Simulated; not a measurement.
# Ba7O8, r2SCAN +U: a self-consistent calculation at fixed positions

Program: an electronic-structure code (development build), plane waves with its own PAW datasets. The cell is a crystal's, with a point defect. It was generated, and needn't be a real material.

## Input

Lengths are in Å, energies in eV and positions fractional. Keys for the starting density, mixing and convergence are left out.

```yaml
crystal:
  lattice:
    - [0.0, 5.59738228, 5.59738228]
    - [5.59738228, 0.0, 5.59738228]
    - [5.59738228, 5.59738228, 0.0]
  atoms:
    - { symbol: Ba, position: [0.0, 0.0, 0.5] }
    - { symbol: Ba, position: [0.0, 0.5, 0.0] }
    - { symbol: Ba, position: [0.0, 0.5, 0.5] }
    - { symbol: Ba, position: [0.5, 0.0, 0.0] }
    - { symbol: Ba, position: [0.5, 0.0, 0.5] }
    - { symbol: Ba, position: [0.5, 0.5, 0.0] }
    - { symbol: Ba, position: [0.5, 0.5, 0.5] }
    - { symbol: O, position: [0.25, 0.25, 0.25] }
    - { symbol: O, position: [0.25, 0.25, 0.75] }
    - { symbol: O, position: [0.25, 0.75, 0.25] }
    - { symbol: O, position: [0.25, 0.75, 0.75] }
    - { symbol: O, position: [0.75, 0.25, 0.25], spin: 1.0 }
    - { symbol: O, position: [0.75, 0.25, 0.75] }
    - { symbol: O, position: [0.75, 0.75, 0.25] }
    - { symbol: O, position: [0.75, 0.75, 0.75] }
kpoints:
  mp_grid: { grid: [3, 3, 3], shift: [0.0, 0.0, 0.0] }
magnetization:
  spin_polarized: true
scf:
  occupations: { method: fermi_dirac, width: 0.0192 }
hamiltonian:
  pseudopotentials: { kind: paw }
  xc: r2scan
  hubbard:
    projectors: all-electron-ortho-atomic
    sites: [{ species: O, l: p, u_eff: 7.2 }]
basis:
  ecutwfc: 500
total_charge: -1
```

## Result

- Free energy: -46295.9495 eV per cell, -3086.3966 eV per atom (its zero depends on the PAW datasets)
- Energy extrapolated to zero smearing: -46295.9495 eV per cell
- Valence electrons: 119
- k-points at the start of the run: 6
- Spin: collinear
- Total spin moment of the cell: about 1.0 μB

Electrons near each atom are the smooth valence density's integral over a sphere (radii in Å: Ba 1.40, O 0.95). The spheres may overlap, only waves up to 11 Å⁻¹ are summed, and the values aren't ionic charges. The spin moments are the program's own, from other spheres that don't overlap.

| Atom | Electrons | Spin moment, μB |
|---|---|---|
| Ba 1 | 7.36 | 0.00 |
| Ba 2 | 7.36 | 0.00 |
| Ba 3 | 7.37 | 0.00 |
| Ba 4 | 7.37 | 0.00 |
| Ba 5 | 7.36 | 0.00 |
| Ba 6 | 7.36 | 0.00 |
| Ba 7 | 7.38 | 0.01 |
| O 8 | 5.72 | 0.00 |
| O 9 | 5.68 | 0.00 |
| O 10 | 5.68 | 0.00 |
| O 11 | 5.67 | 0.01 |
| O 12 | 5.48 | 0.93 |
| O 13 | 5.68 | 0.00 |
| O 14 | 5.68 | 0.00 |
| O 15 | 5.72 | 0.00 |

Long-wave Fourier components of the smooth valence density, as its integral over the cell times exp(-iG·r), in electrons:

| h k l | d, Å | Re | Im |
|---|---|---|---|
| 1 1 1 | 6.463 | -7.37 | 0.36 |
| 0 0 1 | 6.463 | -7.37 | 0.36 |
| 0 1 0 | 6.463 | -7.37 | 0.36 |
| 1 0 0 | 6.463 | -7.37 | -0.36 |
| 0 1 1 | 5.597 | -6.22 | 0.04 |
| 1 0 1 | 5.597 | -7.17 | 0.00 |
| 1 1 0 | 5.597 | -7.17 | 0.00 |
| 1 1 2 | 3.958 | -4.78 | 0.05 |
| 1 2 1 | 3.958 | -4.78 | 0.05 |
| 1 -1 0 | 3.958 | -4.78 | -0.05 |
| 2 1 1 | 3.958 | -5.50 | 0.00 |
| 0 1 -1 | 3.958 | -5.50 | 0.00 |
| 1 0 -1 | 3.958 | -4.78 | -0.05 |
| 1 2 2 | 3.375 | -4.13 | -0.13 |

This state isn't known to be the ground state.
